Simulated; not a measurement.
# Rh2S2, PBE: a self-consistent calculation at fixed positions

Program: an electronic-structure code (development build), plane waves with its own PAW datasets. The cell is a known structure type with other elements put in, at an estimated volume. It was generated, and needn't be a real material.

## Input

Lengths are in Å, energies in eV and positions fractional. Keys for the starting density, mixing and convergence are left out.

```yaml
crystal:
  lattice:
    - [1.91041, 3.308923, 0.0]
    - [-1.91041, 3.308923, 0.0]
    - [0.0, 0.0, 6.252159]
  atoms:
    - { symbol: Rh, position: [0.3333, 0.3334, 0.0] }
    - { symbol: Rh, position: [0.6666, 0.6667, 0.5] }
    - { symbol: S, position: [0.3333, 0.3334, 0.375] }
    - { symbol: S, position: [0.6666, 0.6667, 0.875] }
kpoints:
  mp_grid: { grid: [5, 5, 3], shift: [0.0, 0.0, 0.0] }
magnetization:
  spin_polarized: false
scf:
  occupations: { method: fermi_dirac }
  lower_state_search: "off"
hamiltonian:
  pseudopotentials: { kind: paw }
  xc: pbe
basis:
  ecutwfc: 420
```

## Result

- Free energy: -14610.7040 eV per cell, -3652.6760 eV per atom (its zero depends on the PAW datasets)
- Energy extrapolated to zero smearing: -14610.6418 eV per cell
- Valence electrons: 46
- k-points at the start of the run: 18
- Spin: not polarised

Electrons near each atom are the smooth valence density's integral over a sphere (radii in Å: Rh 1.40, S 1.32). The spheres may overlap, only waves up to 11 Å⁻¹ are summed, and the values aren't ionic charges.

| Atom | Electrons |
|---|---|
| Rh 1 | 16.30 |
| Rh 2 | 16.30 |
| S 3 | 5.53 |
| S 4 | 5.53 |

Long-wave Fourier components of the smooth valence density, as its integral over the cell times exp(-iG·r), in electrons:

| h k l | d, Å | Re | Im |
|---|---|---|---|
| 0 1 0 | 3.309 | -14.5 | 0.00 |
| 1 0 0 | 3.309 | -14.5 | 0.00 |
| 1 1 0 | 3.309 | -14.5 | 0.00 |
| 0 0 2 | 3.126 | 22.0 | 5.47 |
| 0 1 1 | 2.925 | -2.99 | -15.1 |
| 0 1 -1 | 2.925 | 2.98 | -15.1 |
| 1 0 1 | 2.925 | -2.98 | -15.1 |
| 1 0 -1 | 2.925 | 2.99 | -15.1 |
| 1 1 1 | 2.925 | 2.98 | 15.1 |
| 1 1 -1 | 2.925 | -2.98 | 15.1 |
| 0 1 2 | 2.272 | -8.03 | -1.29 |
| 0 1 -2 | 2.272 | -8.02 | 1.29 |
| 1 0 2 | 2.272 | -8.02 | -1.29 |
| 1 0 -2 | 2.272 | -8.03 | 1.29 |

This state isn't known to be the ground state.
